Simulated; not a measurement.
# F6Te2B2K2, a composed functional: a self-consistent calculation at fixed positions

Program: an electronic-structure code (development build), plane waves with its own PAW datasets. The cell is a slab in vacuum. It was generated, and needn't be a real material.

## Input

Lengths are in Å, energies in eV and positions fractional. Keys for the starting density, mixing and convergence are left out.

```yaml
crystal:
  lattice:
    - [8.314454, 0.0, 0.0]
    - [-1.281599, -7.621792, 0.0]
    - [0.0, 0.0, 20.15441095]
  atoms:
    - { symbol: F, position: [0.24006, 0.234608, 0.56012126] }
    - { symbol: F, position: [0.631082, 0.554966, 0.5010797] }
    - { symbol: Te, position: [0.084451, 0.097636, 0.51699422] }
    - { symbol: Te, position: [0.70549, 0.677713, 0.57825609] }
    - { symbol: F, position: [0.259336, 0.147188, 0.45031914] }
    - { symbol: F, position: [0.896595, 0.697484, 0.52564413] }
    - { symbol: B, position: [0.00607, 0.328609, 0.49766162] }
    - { symbol: B, position: [0.388653, 0.603129, 0.42174391] }
    - { symbol: K, position: [0.620139, 0.197701, 0.51492859] }
    - { symbol: K, position: [0.196329, 0.587799, 0.56394658] }
    - { symbol: F, position: [0.89253, 0.015591, 0.45053063] }
    - { symbol: F, position: [0.438957, 0.880449, 0.47294867] }
kpoints:
  mp_grid: { grid: [3, 3, 1], shift: [0.0, 0.0, 0.0] }
magnetization:
  spin_polarized: false
scf:
  occupations: { method: cold, width: 0.0843 }
  lower_state_search: "off"
hamiltonian:
  pseudopotentials: { kind: paw }
  xc: { exchange: pbe, correlation: pbe }
efield:
  axis: 3
  dipole_correction: true
basis:
  ecutwfc: 420
```

## Result

- Free energy: -22185.8539 eV per cell, -1848.8212 eV per atom (its zero depends on the PAW datasets)
- Energy extrapolated to zero smearing: -22185.8535 eV per cell
- Valence electrons: 98
- k-points at the start of the run: 5
- Spin: not polarised

Electrons near each atom are the smooth valence density's integral over a sphere (radii in Å: F 0.96, Te 1.40, B 1.15, K 1.40). The spheres may overlap, only waves up to 11 Å⁻¹ are summed, and the values aren't ionic charges.

| Atom | Electrons |
|---|---|
| F 1 | 6.86 |
| F 2 | 6.74 |
| Te 3 | 14.91 |
| Te 4 | 14.43 |
| F 5 | 6.69 |
| F 6 | 6.72 |
| B 7 | 2.46 |
| B 8 | 1.76 |
| K 9 | 7.78 |
| K 10 | 7.82 |
| F 11 | 6.64 |
| F 12 | 6.56 |

Long-wave Fourier components of the smooth valence density, as its integral over the cell times exp(-iG·r), in electrons:

| h k l | d, Å | Re | Im |
|---|---|---|---|
| 0 0 1 | 20.154 | -92.5 | 10.0 |
| 0 0 2 | 10.077 | 77.5 | -17.3 |
| 1 0 0 | 8.199 | 6.01 | 0.24 |
| 0 1 0 | 7.622 | 6.11 | 1.03 |
| 1 0 1 | 7.595 | -9.75 | 1.41 |
| 1 0 -1 | 7.595 | -2.45 | -1.22 |
| 0 1 1 | 7.129 | -11.9 | -7.31 |
| 0 1 -1 | 7.129 | -1.91 | 7.78 |
| 0 0 3 | 6.718 | -56.9 | 20.2 |
| 1 0 2 | 6.360 | 12.1 | -3.45 |
| 1 0 -2 | 6.360 | 0.30 | 1.86 |
| 1 -1 0 | 6.111 | 32.1 | -2.49 |
| 0 1 2 | 6.079 | 17.1 | 10.0 |
| 0 1 -2 | 6.079 | 0.47 | -17.0 |

This state isn't known to be the ground state.
